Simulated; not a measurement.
# Ru8Pr4F, a composed functional +U: a self-consistent calculation at fixed positions

Program: an electronic-structure code (development build), plane waves with its own PAW datasets. The cell is a crystal's, with a point defect. It was generated, and needn't be a real material.

## Input

Lengths are in Å, energies in eV and positions fractional. Keys for the starting density, mixing and convergence are left out.

```yaml
crystal:
  lattice:
    - [-3.998947, -0.027592, 3.936678]
    - [3.968059, 0.010279, 3.905791]
    - [0.037871, 7.909861, -0.017313]
  atoms:
    - { symbol: Ru, position: [0.999048, 0.221886, 0.609142] }
    - { symbol: Ru, position: [0.495204, 0.740142, 0.11329] }
    - { symbol: Ru, position: [0.224734, 0.488292, 0.865769] }
    - { symbol: Ru, position: [0.783171, 0.990712, 0.361138] }
    - { symbol: Ru, position: [0.238911, 0.985738, 0.379448] }
    - { symbol: Ru, position: [0.765829, 0.511545, 0.86424] }
    - { symbol: Ru, position: [0.996342, 0.744401, 0.632822] }
    - { symbol: Ru, position: [0.517378, 0.255399, 0.132215] }
    - { symbol: Pr, position: [0.971755, 0.991605, 0.979471] }
    - { symbol: Pr, position: [0.510073, 0.524192, 0.489461] }
    - { symbol: Pr, position: [0.990272, 0.509168, 0.253208] }
    - { symbol: Pr, position: [0.526135, 0.012403, 0.716819] }
    - { symbol: F, position: [0.697273, 0.463515, 0.07518] }
kpoints:
  mp_grid: { grid: [3, 3, 3], shift: [0.0, 0.5, 0.5] }
magnetization:
  spin_polarized: false
scf:
  occupations: { method: methfessel_paxton, width: 0.1888 }
hamiltonian:
  pseudopotentials: { kind: paw }
  xc: { exchange: r2scan, correlation: pbe }
  hubbard:
    projectors: all-electron-ortho-atomic
    sites:
      - { species: Pr, l: f, u: 4.28, j: 0.94 }
      - { species: Ru, l: d, u: 1.78, j: 0.94 }
basis:
  ecutwfc: 500
```

## Result

- Free energy: -75696.3745 eV per cell, -5822.7980 eV per atom (its zero depends on the PAW datasets)
- Energy extrapolated to zero smearing: -75696.3759 eV per cell
- Valence electrons: 187
- k-points at the start of the run: 14
- Spin: not polarised

Electrons near each atom are the smooth valence density's integral over a sphere (radii in Å: Ru 1.40, Pr 1.40, F 0.96). The spheres may overlap, only waves up to 11 Å⁻¹ are summed, and the values aren't ionic charges.

| Atom | Electrons |
|---|---|
| Ru 1 | 15.15 |
| Ru 2 | 15.23 |
| Ru 3 | 15.04 |
| Ru 4 | 15.15 |
| Ru 5 | 15.10 |
| Ru 6 | 15.84 |
| Ru 7 | 15.18 |
| Ru 8 | 16.34 |
| Pr 9 | 10.44 |
| Pr 10 | 10.45 |
| Pr 11 | 10.53 |
| Pr 12 | 10.45 |
| F 13 | 7.45 |

Eigenvalues of the Hubbard occupation matrices (for one spin):

- Ru 1 4d: 0.63 0.67 0.77 0.79 0.81
- Ru 2 4d: 0.56 0.66 0.76 0.83 0.86
- Ru 3 4d: 0.65 0.66 0.78 0.79 0.80
- Ru 4 4d: 0.64 0.66 0.76 0.79 0.80
- Ru 5 4d: 0.63 0.67 0.77 0.78 0.81
- Ru 6 4d: 0.49 0.67 0.78 0.84 0.85
- Ru 7 4d: 0.62 0.68 0.77 0.78 0.81
- Ru 8 4d: 0.45 0.69 0.79 0.83 0.85
- Pr 9 4f: 0.01 0.01 0.01 0.02 0.02 0.03 0.96
- Pr 10 4f: 0.01 0.01 0.01 0.02 0.02 0.02 0.97
- Pr 11 4f: 0.01 0.01 0.01 0.02 0.03 0.05 0.96
- Pr 12 4f: 0.01 0.01 0.01 0.02 0.02 0.03 0.96

Long-wave Fourier components of the smooth valence density, as its integral over the cell times exp(-iG·r), in electrons:

| h k l | d, Å | Re | Im |
|---|---|---|---|
| 0 0 1 | 7.910 | 2.32 | -2.10 |
| 1 0 0 | 5.611 | 5.37 | 11.9 |
| 0 1 0 | 5.567 | -5.39 | 2.63 |
| 1 0 -1 | 4.598 | -22.6 | -13.4 |
| 0 1 1 | 4.560 | -26.9 | -15.3 |
| 1 0 1 | 4.555 | -17.1 | 27.9 |
| 0 1 -1 | 4.545 | -25.6 | 13.1 |
| 1 -1 0 | 3.983 | 3.48 | -4.94 |
| 0 0 2 | 3.955 | 1.13 | -4.44 |
| 1 1 0 | 3.921 | 6.00 | -2.99 |
| 1 -1 -1 | 3.571 | 0.75 | -2.41 |
| 1 -1 1 | 3.544 | -5.25 | -4.78 |
| 1 1 -1 | 3.519 | 2.91 | 6.88 |
| 1 1 1 | 3.507 | -3.93 | -7.93 |

This state isn't known to be the ground state.
